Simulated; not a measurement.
# Se4Al2Rb, PBE: a self-consistent calculation at fixed positions

Program: an electronic-structure code (development build), plane waves with its own PAW datasets. The cell is a known structure type with other elements put in, at an estimated volume. It was generated, and needn't be a real material.

## Input

Lengths are in Å, energies in eV and positions fractional. Keys for the starting density, mixing and convergence are left out.

```yaml
crystal:
  lattice:
    - [0.0, 5.981278, 0.0]
    - [5.981278, 0.0, 0.0]
    - [2.990639, 2.990639, -5.557687]
  atoms:
    - { symbol: Se, position: [0.405, 0.405, 0.73] }
    - { symbol: Se, position: [0.595, 0.135, 0.27] }
    - { symbol: Se, position: [0.865, 0.865, 0.73] }
    - { symbol: Se, position: [0.135, 0.595, 0.27] }
    - { symbol: Al, position: [0.75, 0.25, 0.5] }
    - { symbol: Al, position: [0.5, 0.5, 0.0] }
    - { symbol: Rb, position: [0.0, 0.0, 0.0] }
kpoints:
  mp_grid: { grid: [4, 4, 3], shift: [0.0, 0.0, 0.0] }
magnetization:
  spin_polarized: false
scf:
  occupations: { method: fermi_dirac, width: 0.0507 }
  lower_state_search: "off"
hamiltonian:
  pseudopotentials: { kind: paw }
  xc: pbe
basis:
  ecutwfc: 420
```

## Result

- Free energy: -26221.7466 eV per cell, -3745.9638 eV per atom (its zero depends on the PAW datasets)
- Energy extrapolated to zero smearing: -26221.7093 eV per cell
- Valence electrons: 79
- k-points at the start of the run: 26
- Spin: not polarised

Electrons near each atom are the smooth valence density's integral over a sphere (radii in Å: Se 1.40, Al 1.40, Rb 1.40). The spheres may overlap, only waves up to 11 Å⁻¹ are summed, and the values aren't ionic charges.

| Atom | Electrons |
|---|---|
| Se 1 | 15.06 |
| Se 2 | 15.06 |
| Se 3 | 15.06 |
| Se 4 | 15.06 |
| Al 5 | 2.08 |
| Al 6 | 2.11 |
| Rb 7 | 7.70 |

Long-wave Fourier components of the smooth valence density, as its integral over the cell times exp(-iG·r), in electrons:

| h k l | d, Å | Re | Im |
|---|---|---|---|
| 0 0 1 | 5.558 | -0.24 | 0.00 |
| 0 1 0 | 5.267 | 0.42 | -1.61 |
| 0 1 1 | 5.267 | 0.42 | 1.61 |
| 1 0 0 | 5.267 | 0.42 | 1.61 |
| 1 0 1 | 5.267 | 0.42 | -1.61 |
| 1 1 1 | 4.229 | 6.67 | 0.00 |
| 1 -1 0 | 4.229 | 6.67 | 0.00 |
| 1 1 0 | 3.366 | 6.03 | 45.8 |
| 1 1 2 | 3.366 | 6.03 | -45.8 |
| 1 -1 1 | 3.366 | 6.03 | 45.8 |
| 1 -1 -1 | 3.366 | 6.03 | -45.8 |
| 0 1 2 | 3.150 | 8.64 | -0.42 |
| 0 1 -1 | 3.150 | 8.64 | 0.41 |
| 1 0 2 | 3.150 | 8.64 | 0.41 |

This state isn't known to be the ground state.
